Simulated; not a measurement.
# Pd2Ba2, a composed functional: a self-consistent calculation at fixed positions

Program: an electronic-structure code (development build), plane waves with its own PAW datasets. The cell is a known structure type with other elements put in, at an estimated volume. It was generated, and needn't be a real material.

## Input

Lengths are in Å, energies in eV and positions fractional. Keys for the starting density, mixing and convergence are left out.

```yaml
crystal:
  lattice:
    - [2.538112, 4.396138, 0.0]
    - [-2.538112, 4.396138, 0.0]
    - [0.0, 0.0, 5.440604]
  atoms:
    - { symbol: Pd, position: [0.0, 0.0, 0.0], spin: 0.7 }
    - { symbol: Pd, position: [0.0, 0.0, 0.5], spin: 0.7 }
    - { symbol: Ba, position: [0.3333, 0.3334, 0.25] }
    - { symbol: Ba, position: [0.6666, 0.6667, 0.75] }
  symmetry: { detect: false, time_reversal: true }
kpoints:
  mp_grid: { grid: [3, 3, 2], shift: [0, 0, 0] }
magnetization:
  spin_polarized: true
scf:
  occupations: { method: fermi_dirac, width: 0.1308 }
hamiltonian:
  pseudopotentials: { kind: paw }
  xc:
    exchange: pbe
    correlation: pbe
    exx: { coeff: 0.371, omega: 0.115 }
basis:
  ecutwfc: 420
```

## Result

The hybrid ran on the mesh above. Its free energy and density were then corrected to a 4×4×4 mesh, by adding the change that a PBE run showed between the two meshes.

- Free energy: -25869.0872 eV per cell, -6467.2718 eV per atom (its zero depends on the PAW datasets)
- Valence electrons: 56
- k-points at the start of the run: 10
- Spin: collinear, with every site's spin moment under 0.01 μB

Electrons near each atom are the smooth valence density's integral over a sphere (radii in Å: Pd 1.40, Ba 1.40). The spheres may overlap, only waves up to 11 Å⁻¹ are summed, and the values aren't ionic charges.

| Atom | Electrons |
|---|---|
| Pd 1 | 17.38 |
| Pd 2 | 17.38 |
| Ba 3 | 7.37 |
| Ba 4 | 7.37 |

Long-wave Fourier components of the smooth valence density, as the integral over the cell of the density times exp(-iG·r), in electrons:

| h k l | d, Å | Re | Im |
|---|---|---|---|
| 0 1 0 | 4.396 | 23.8 | 0.00 |
| 1 0 0 | 4.396 | 23.8 | 0.00 |
| 1 1 0 | 4.396 | 23.8 | 0.00 |
| 0 1 1 | 3.419 | -7.30 | 0.00 |
| 0 1 -1 | 3.419 | 7.30 | 0.00 |
| 1 0 1 | 3.419 | -7.30 | 0.00 |
| 1 0 -1 | 3.419 | 7.30 | 0.00 |
| 1 1 1 | 3.419 | 7.30 | 0.00 |
| 1 1 -1 | 3.419 | -7.30 | 0.00 |
| 0 0 2 | 2.720 | 15.8 | 0.00 |
| 1 -1 0 | 2.538 | 24.7 | 0.00 |
| 1 2 0 | 2.538 | 24.7 | 0.00 |
| 2 1 0 | 2.538 | 24.7 | 0.00 |
| 0 1 2 | 2.313 | 19.9 | 0.00 |

This state isn't known to be the ground state.
